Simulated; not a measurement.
# Mn2Sn2Co2, r2SCAN0: a self-consistent calculation at fixed positions

Program: an electronic-structure code (development build), plane waves with its own PAW datasets. The cell is a known structure type with other elements put in, at an estimated volume. It was generated, and needn't be a real material.

## Input

Lengths are in Å, energies in eV and positions fractional. Keys for the starting density, mixing and convergence are left out.

```yaml
crystal:
  lattice:
    - [4.065494, 0.0, 0.0]
    - [0.0, 4.065494, 0.0]
    - [0.0, 0.0, 6.806348]
  atoms:
    - { symbol: Mn, position: [0.0, 0.0, 0.0] }
    - { symbol: Mn, position: [0.5, 0.5, 0.0] }
    - { symbol: Sn, position: [0.0, 0.5, 0.737] }
    - { symbol: Sn, position: [0.5, 0.0, 0.263] }
    - { symbol: Co, position: [0.0, 0.5, 0.168] }
    - { symbol: Co, position: [0.5, 0.0, 0.832] }
kpoints:
  mp_grid: { grid: [3, 3, 2], shift: [0, 0, 0] }
magnetization:
  spin_polarized: false
scf:
  occupations: { method: methfessel_paxton, width: 0.0138 }
hamiltonian:
  pseudopotentials: { kind: paw }
  xc: r2scan0
basis:
  ecutwfc: 500
```

## Result

The hybrid ran on the mesh above. Its free energy and density were then corrected to a 5×5×3 mesh, by adding the change that an r2SCAN run showed between the two meshes.

- Free energy: -30128.5969 eV per cell, -5021.4328 eV per atom (its zero depends on the PAW datasets)
- Valence electrons: 92
- k-points at the start of the run: 6
- Spin: not polarised

Electrons near each atom are the smooth valence density's integral over a sphere (radii in Å: Mn 1.40, Sn 1.40, Co 1.39). The spheres may overlap, only waves up to 11 Å⁻¹ are summed, and the values aren't ionic charges.

| Atom | Electrons |
|---|---|
| Mn 1 | 14.88 |
| Mn 2 | 14.88 |
| Sn 3 | 12.24 |
| Sn 4 | 12.24 |
| Co 5 | 16.89 |
| Co 6 | 16.89 |

Long-wave Fourier components of the smooth valence density, as its integral over the cell times exp(-iG·r), in electrons:

| h k l | d, Å | Re | Im |
|---|---|---|---|
| 0 0 1 | 6.806 | 41.3 | 0.00 |
| 0 1 1 | 3.490 | 0.00 | 5.25 |
| 0 1 -1 | 3.490 | 0.00 | -5.25 |
| 1 0 1 | 3.490 | 0.00 | -5.25 |
| 1 0 -1 | 3.490 | 0.00 | 5.25 |
| 0 0 2 | 3.403 | -9.05 | 0.00 |
| 1 1 0 | 2.875 | -20.1 | 0.00 |
| 1 -1 0 | 2.875 | -20.1 | 0.00 |
| 1 1 1 | 2.648 | 8.47 | 0.00 |
| 1 1 -1 | 2.648 | 8.47 | 0.00 |
| 1 -1 1 | 2.648 | 8.47 | 0.00 |
| 1 -1 -1 | 2.648 | 8.47 | 0.00 |
| 0 1 2 | 2.610 | 0.00 | 22.5 |
| 0 1 -2 | 2.610 | 0.00 | -22.5 |

This state isn't known to be the ground state.
